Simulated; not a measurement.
# S2F2Tb2, revPBE: a self-consistent calculation at fixed positions

Program: an electronic-structure code (development build), plane waves with its own PAW datasets. The cell is a slab in vacuum. It was generated, and needn't be a real material.

## Input

Lengths are in Å, energies in eV and positions fractional. Keys for the starting density, mixing and convergence are left out.

```yaml
crystal:
  lattice:
    - [3.820169, 0.0, 0.0]
    - [0.093886, 3.804241, 0.0]
    - [0.0, 0.0, 15.951236]
  atoms:
    - { symbol: S, position: [0.282575, 0.246715, 0.066292], spin: 0.0 }
    - { symbol: S, position: [0.736322, 0.709587, 0.364011], spin: 0.0 }
    - { symbol: F, position: [0.673465, 0.243103, 0.23075], spin: 0.0 }
    - { symbol: F, position: [0.207254, 0.726637, 0.201334], spin: 0.0 }
    - { symbol: Tb, position: [0.147913, 0.204531, 0.309628], spin: 6.0 }
    - { symbol: Tb, position: [0.812145, 0.754328, 0.124103], spin: 6.0 }
kpoints:
  mp_grid: { grid: [5, 5, 1], shift: [0.5, 0.0, 0.0] }
magnetization:
  spin_polarized: true
scf:
  occupations: { method: fermi_dirac }
hamiltonian:
  pseudopotentials: { kind: paw }
  xc: revpbe
basis:
  ecutwfc: 420
```

## Result

- Free energy: -23341.9929 eV per cell, -3890.3321 eV per atom (its zero depends on the PAW datasets)
- Energy extrapolated to zero smearing: -23341.8901 eV per cell
- Valence electrons: 64
- k-points at the start of the run: 13
- Spin: collinear
- Total spin moment of the cell: about 12.0 μB

Electrons near each atom are the smooth valence density's integral over a sphere (radii in Å: S 1.32, F 0.96, Tb 1.40). The spheres may overlap, only waves up to 11 Å⁻¹ are summed, and the values aren't ionic charges. The spin moments are the program's own, from other spheres that don't overlap.

| Atom | Electrons | Spin moment, μB |
|---|---|---|
| S 1 | 5.37 | 0.06 |
| S 2 | 5.43 | 0.04 |
| F 3 | 6.76 | 0.01 |
| F 4 | 6.82 | 0.02 |
| Tb 5 | 16.75 | 5.74 |
| Tb 6 | 16.88 | 5.64 |

Long-wave Fourier components of the smooth valence density, as the integral over the cell of the density times exp(-iG·r), in electrons:

| h k l | d, Å | Re | Im |
|---|---|---|---|
| 0 0 1 | 15.951 | 10.8 | -50.5 |
| 0 0 2 | 7.976 | -21.6 | -9.63 |
| 0 0 3 | 5.317 | 1.22 | -1.52 |
| 0 0 4 | 3.988 | -9.49 | -10.5 |
| 1 0 0 | 3.819 | 10.9 | 1.29 |
| 0 1 0 | 3.804 | 2.67 | 0.35 |
| 1 0 1 | 3.714 | 0.19 | -3.50 |
| 1 0 -1 | 3.714 | 0.48 | 14.9 |
| 0 1 1 | 3.700 | -2.26 | 6.84 |
| 0 1 -1 | 3.700 | 0.95 | 11.8 |
| 1 0 2 | 3.445 | 6.26 | 4.79 |
| 1 0 -2 | 3.445 | -15.4 | 4.08 |
| 0 1 2 | 3.434 | 15.1 | 8.88 |
| 0 1 -2 | 3.434 | -19.1 | 5.65 |

This state isn't known to be the ground state. An open f shell has many self-consistent states, and a run often ends in a higher one.
